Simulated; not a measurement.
# Ir4Cm2, a composed functional: a self-consistent calculation at fixed positions

Program: an electronic-structure code (development build), plane waves with its own PAW datasets. The cell is strained, with displaced atoms. It was generated, and needn't be a real material.

## Input

Lengths are in Å, energies in eV and positions fractional. Keys for the starting density, mixing and convergence are left out.

```yaml
crystal:
  lattice:
    - [-0.03585, 3.716842, 3.689058]
    - [3.833358, -0.076978, 3.730186]
    - [3.78928, 3.713893, -0.0329]
  atoms:
    - { symbol: Ir, position: [0.587899, 0.658289, 0.612326], spin: 1.0 }
    - { symbol: Ir, position: [0.105033, 0.626616, 0.628134], spin: 1.0 }
    - { symbol: Ir, position: [0.622638, 0.634761, 0.105983], spin: 1.0 }
    - { symbol: Ir, position: [0.630232, 0.103494, 0.628205], spin: 1.0 }
    - { symbol: Cm, position: [0.015523, 0.970039, 0.041325], spin: 7.0 }
    - { symbol: Cm, position: [0.241719, 0.27862, 0.240547], spin: 7.0 }
kpoints:
  mp_grid: { grid: [4, 4, 4], shift: [0, 0, 0] }
magnetization:
  spin_polarized: true
scf:
  occupations: { method: fermi_dirac, width: 0.0102 }
hamiltonian:
  pseudopotentials: { kind: paw }
  xc:
    exchange: pbe
    correlation: pbe
    exx: { coeff: 0.464, omega: 0.289 }
basis:
  ecutwfc: 420
```

## Result

- Free energy: -80138.6498 eV per cell, -13356.4416 eV per atom (its zero depends on the PAW datasets)
- Energy extrapolated to zero smearing: -80138.6498 eV per cell
- Valence electrons: 104
- k-points at the start of the run: 36
- Spin: collinear
- Total spin moment of the cell: about 14.0 μB

Electrons near each atom are the smooth valence density's integral over a sphere (radii in Å: Ir 1.40, Cm 1.40). The spheres may overlap, only waves up to 11 Å⁻¹ are summed, and the values aren't ionic charges. The spin moments are the program's own, from other spheres that don't overlap.

| Atom | Electrons | Spin moment, μB |
|---|---|---|
| Ir 1 | 16.30 | -0.09 |
| Ir 2 | 16.31 | -0.13 |
| Ir 3 | 16.31 | -0.15 |
| Ir 4 | 16.28 | -0.13 |
| Cm 5 | 15.50 | 6.87 |
| Cm 6 | 15.44 | 6.94 |

Long-wave Fourier components of the smooth valence density, as its integral over the cell times exp(-iG·r), in electrons:

| h k l | d, Å | Re | Im |
|---|---|---|---|
| 0 1 0 | 4.414 | -4.23 | 12.0 |
| 1 0 0 | 4.349 | -5.66 | 3.39 |
| 0 0 1 | 4.347 | -4.63 | 3.11 |
| 1 1 1 | 4.296 | -3.49 | -9.14 |
| 0 1 1 | 3.829 | -3.98 | 0.59 |
| 1 0 1 | 3.753 | -0.49 | -4.94 |
| 1 1 0 | 3.725 | -2.80 | 2.40 |
| 1 -1 0 | 2.709 | 15.6 | 4.37 |
| 1 2 1 | 2.672 | 16.5 | -2.04 |
| 0 1 -1 | 2.670 | 15.4 | -0.56 |
| 1 0 -1 | 2.668 | 16.5 | 2.16 |
| 1 1 2 | 2.652 | 16.0 | -5.61 |
| 2 1 1 | 2.618 | 16.6 | -5.87 |
| 0 2 1 | 2.318 | 19.4 | 16.7 |

This state isn't known to be the ground state. An open f shell has many self-consistent states, and a run often ends in a higher one.
